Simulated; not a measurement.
# Pt2Sr2Tl4, PBE: a self-consistent calculation at fixed positions

Program: an electronic-structure code (development build), plane waves with its own PAW datasets. The cell is a known structure type with other elements put in, at an estimated volume. It was generated, and needn't be a real material.

## Input

Lengths are in Å, energies in eV and positions fractional. Keys for the starting density, mixing and convergence are left out.

```yaml
crystal:
  lattice:
    - [4.523872, 0.0, 0.0]
    - [2.261936, -5.457077, 0.0]
    - [0.0, 0.0, -8.222216]
  atoms:
    - { symbol: Pt, position: [0.28306, 0.43388, 0.75] }
    - { symbol: Pt, position: [0.71694, 0.56612, 0.25] }
    - { symbol: Sr, position: [0.56698, 0.86604, 0.75] }
    - { symbol: Sr, position: [0.43302, 0.13396, 0.25] }
    - { symbol: Tl, position: [0.14403, 0.71194, 0.44878] }
    - { symbol: Tl, position: [0.85597, 0.28806, 0.94878] }
    - { symbol: Tl, position: [0.85597, 0.28806, 0.55122] }
    - { symbol: Tl, position: [0.14403, 0.71194, 0.05122] }
kpoints:
  mp_grid: { grid: [4, 4, 3], shift: [0.0, 0.5, 0.0] }
magnetization:
  spin_polarized: false
scf:
  occupations: { method: cold, width: 0.0711 }
  lower_state_search: "off"
hamiltonian:
  pseudopotentials: { kind: paw }
  xc: pbe
basis:
  ecutwfc: 420
```

## Result

- Free energy: -77914.5005 eV per cell, -9739.3126 eV per atom (its zero depends on the PAW datasets)
- Energy extrapolated to zero smearing: -77914.5022 eV per cell
- Valence electrons: 108
- k-points at the start of the run: 12
- Spin: not polarised

Electrons near each atom are the smooth valence density's integral over a sphere (radii in Å: Pt 1.40, Sr 1.40, Tl 1.40). The spheres may overlap, only waves up to 11 Å⁻¹ are summed, and the values aren't ionic charges.

| Atom | Electrons |
|---|---|
| Pt 1 | 16.95 |
| Pt 2 | 16.95 |
| Sr 3 | 8.05 |
| Sr 4 | 8.05 |
| Tl 5 | 11.36 |
| Tl 6 | 11.36 |
| Tl 7 | 11.36 |
| Tl 8 | 11.36 |

Long-wave Fourier components of the smooth valence density, as its integral over the cell times exp(-iG·r), in electrons:

| h k l | d, Å | Re | Im |
|---|---|---|---|
| 0 1 0 | 5.457 | -28.2 | 0.00 |
| 0 1 1 | 4.547 | 13.4 | 0.00 |
| 0 1 -1 | 4.547 | -13.4 | 0.00 |
| 1 0 0 | 4.179 | 5.47 | 0.00 |
| 1 1 0 | 4.179 | 5.47 | 0.00 |
| 0 0 2 | 4.111 | -11.0 | 0.00 |
| 1 0 1 | 3.725 | 12.2 | 0.00 |
| 1 0 -1 | 3.725 | -12.2 | 0.00 |
| 1 1 1 | 3.725 | -12.2 | 0.00 |
| 1 1 -1 | 3.725 | 12.2 | 0.00 |
| 0 1 2 | 3.284 | 9.10 | 0.00 |
| 0 1 -2 | 3.284 | 9.10 | 0.00 |
| 1 0 2 | 2.931 | 26.0 | 0.00 |
| 1 0 -2 | 2.931 | 26.0 | 0.00 |

This state isn't known to be the ground state.
